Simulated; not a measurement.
# Ag2Ga2S4, a composed functional: a self-consistent calculation at fixed positions

Program: an electronic-structure code (development build), plane waves with its own PAW datasets. The cell matches entry 9009931 of the Crystallography Open Database, at 1.006 times its volume per atom.

## Input

Lengths are in Å, energies in eV and positions fractional. Keys for the starting density, mixing and convergence are left out.

```yaml
crystal:
  lattice:
    - [0.0, 5.766008, 0.0]
    - [5.766008, 0.0, 0.0]
    - [2.883004, 2.883004, -5.158243]
  atoms:
    - { symbol: Ag, position: [0.0, 0.0, 0.0] }
    - { symbol: Ag, position: [0.75, 0.25, 0.5] }
    - { symbol: Ga, position: [0.5, 0.5, 0.0] }
    - { symbol: Ga, position: [0.25, 0.75, 0.5] }
    - { symbol: S, position: [0.375, 0.429, 0.75] }
    - { symbol: S, position: [0.571, 0.125, 0.25] }
    - { symbol: S, position: [0.875, 0.821, 0.75] }
    - { symbol: S, position: [0.179, 0.625, 0.25] }
kpoints:
  mp_grid: { grid: [4, 4, 4], shift: [0.0, 0.0, 0.0] }
magnetization:
  spin_polarized: false
scf:
  occupations: { method: fermi_dirac, width: 0.037 }
  lower_state_search: "off"
hamiltonian:
  pseudopotentials: { kind: paw }
  xc: { exchange: { b88: 0.52, rpbe: 0.48 }, correlation: pbesol }
basis:
  ecutwfc: 420
```

## Result

- Free energy: -26455.3387 eV per cell, -3306.9173 eV per atom (its zero depends on the PAW datasets)
- Energy extrapolated to zero smearing: -26455.3387 eV per cell
- Valence electrons: 88
- k-points at the start of the run: 13
- Spin: not polarised

Electrons near each atom are the smooth valence density's integral over a sphere (radii in Å: Ag 1.40, Ga 1.40, S 1.32). The spheres may overlap, only waves up to 11 Å⁻¹ are summed, and the values aren't ionic charges.

| Atom | Electrons |
|---|---|
| Ag 1 | 17.99 |
| Ag 2 | 17.99 |
| Ga 3 | 12.49 |
| Ga 4 | 12.49 |
| S 5 | 5.47 |
| S 6 | 5.47 |
| S 7 | 5.47 |
| S 8 | 5.47 |

Long-wave Fourier components of the smooth valence density, as its integral over the cell times exp(-iG·r), in electrons:

| h k l | d, Å | Re | Im |
|---|---|---|---|
| 0 1 0 | 5.033 | 3.05 | -3.05 |
| 0 1 1 | 5.033 | 3.05 | 3.05 |
| 1 0 0 | 5.033 | 3.05 | 3.05 |
| 1 0 1 | 5.033 | 3.05 | -3.05 |
| 1 1 0 | 3.199 | 45.0 | 11.1 |
| 1 1 2 | 3.199 | 45.0 | -11.1 |
| 1 -1 1 | 3.199 | 45.0 | 11.1 |
| 1 -1 -1 | 3.199 | 45.0 | -11.1 |
| 0 1 2 | 2.954 | 4.86 | -4.86 |
| 0 1 -1 | 2.954 | 4.86 | 4.86 |
| 1 0 2 | 2.954 | 4.86 | 4.86 |
| 1 0 -1 | 2.954 | 4.86 | -4.86 |
| 0 2 1 | 2.883 | 33.6 | 0.00 |
| 2 0 1 | 2.883 | 33.6 | 0.00 |

This state isn't known to be the ground state.
